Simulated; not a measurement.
# Zn2Br4, r2SCAN: a self-consistent calculation at fixed positions

Program: an electronic-structure code (development build), plane waves with its own PAW datasets. The cell is strained, with displaced atoms. It was generated, and needn't be a real material.

## Input

Lengths are in Å, energies in eV and positions fractional. Keys for the starting density, mixing and convergence are left out.

```yaml
crystal:
  lattice:
    - [5.864303, 3.513547, -0.139233]
    - [-1.910735, 3.43728, 0.04023]
    - [1.811854, 1.16266, 6.368041]
  atoms:
    - { symbol: Zn, position: [0.013031, 0.980747, 0.015492] }
    - { symbol: Zn, position: [0.496693, 0.501776, 0.030101] }
    - { symbol: Br, position: [0.245429, 0.464899, 0.736081] }
    - { symbol: Br, position: [0.745402, 0.995145, 0.763691] }
    - { symbol: Br, position: [0.242818, 0.999825, 0.234381] }
    - { symbol: Br, position: [0.734852, 0.479557, 0.258691] }
kpoints:
  mp_grid: { grid: [3, 5, 3], shift: [0.5, 0.0, 0.0] }
magnetization:
  spin_polarized: false
scf:
  occupations: { method: gaussian, width: 0.015 }
  lower_state_search: "off"
hamiltonian:
  pseudopotentials: { kind: paw }
  xc: r2scan
basis:
  ecutwfc: 500
```

## Result

- Free energy: -17827.8313 eV per cell, -2971.3052 eV per atom (its zero depends on the PAW datasets)
- Energy extrapolated to zero smearing: -17827.8313 eV per cell
- Valence electrons: 52
- k-points at the start of the run: 23
- Spin: not polarised

Electrons near each atom are the smooth valence density's integral over a sphere (radii in Å: Zn 1.40, Br 1.40). The spheres may overlap, only waves up to 11 Å⁻¹ are summed, and the values aren't ionic charges.

| Atom | Electrons |
|---|---|
| Zn 1 | 10.78 |
| Zn 2 | 10.78 |
| Br 3 | 6.01 |
| Br 4 | 6.01 |
| Br 5 | 6.09 |
| Br 6 | 6.05 |

Long-wave Fourier components of the smooth valence density, as its integral over the cell times exp(-iG·r), in electrons:

| h k l | d, Å | Re | Im |
|---|---|---|---|
| 1 0 0 | 6.519 | -0.33 | -1.08 |
| 0 0 1 | 6.409 | 21.5 | -2.91 |
| 1 0 1 | 5.463 | 0.07 | 0.29 |
| 1 0 -1 | 4.008 | 0.16 | -1.96 |
| 0 1 0 | 3.930 | 0.05 | -0.08 |
| 1 1 0 | 3.402 | 17.6 | 0.42 |
| 0 1 1 | 3.382 | 1.52 | 2.11 |
| 2 0 1 | 3.338 | 16.4 | -3.63 |
| 1 -1 0 | 3.330 | 18.0 | -1.53 |
| 0 1 -1 | 3.319 | 0.81 | 0.35 |
| 1 0 2 | 3.294 | -1.78 | 0.54 |
| 2 0 0 | 3.260 | 4.14 | -2.42 |
| 1 1 1 | 3.250 | 4.35 | -4.14 |
| 0 0 2 | 3.205 | 3.91 | -5.18 |

This state isn't known to be the ground state.
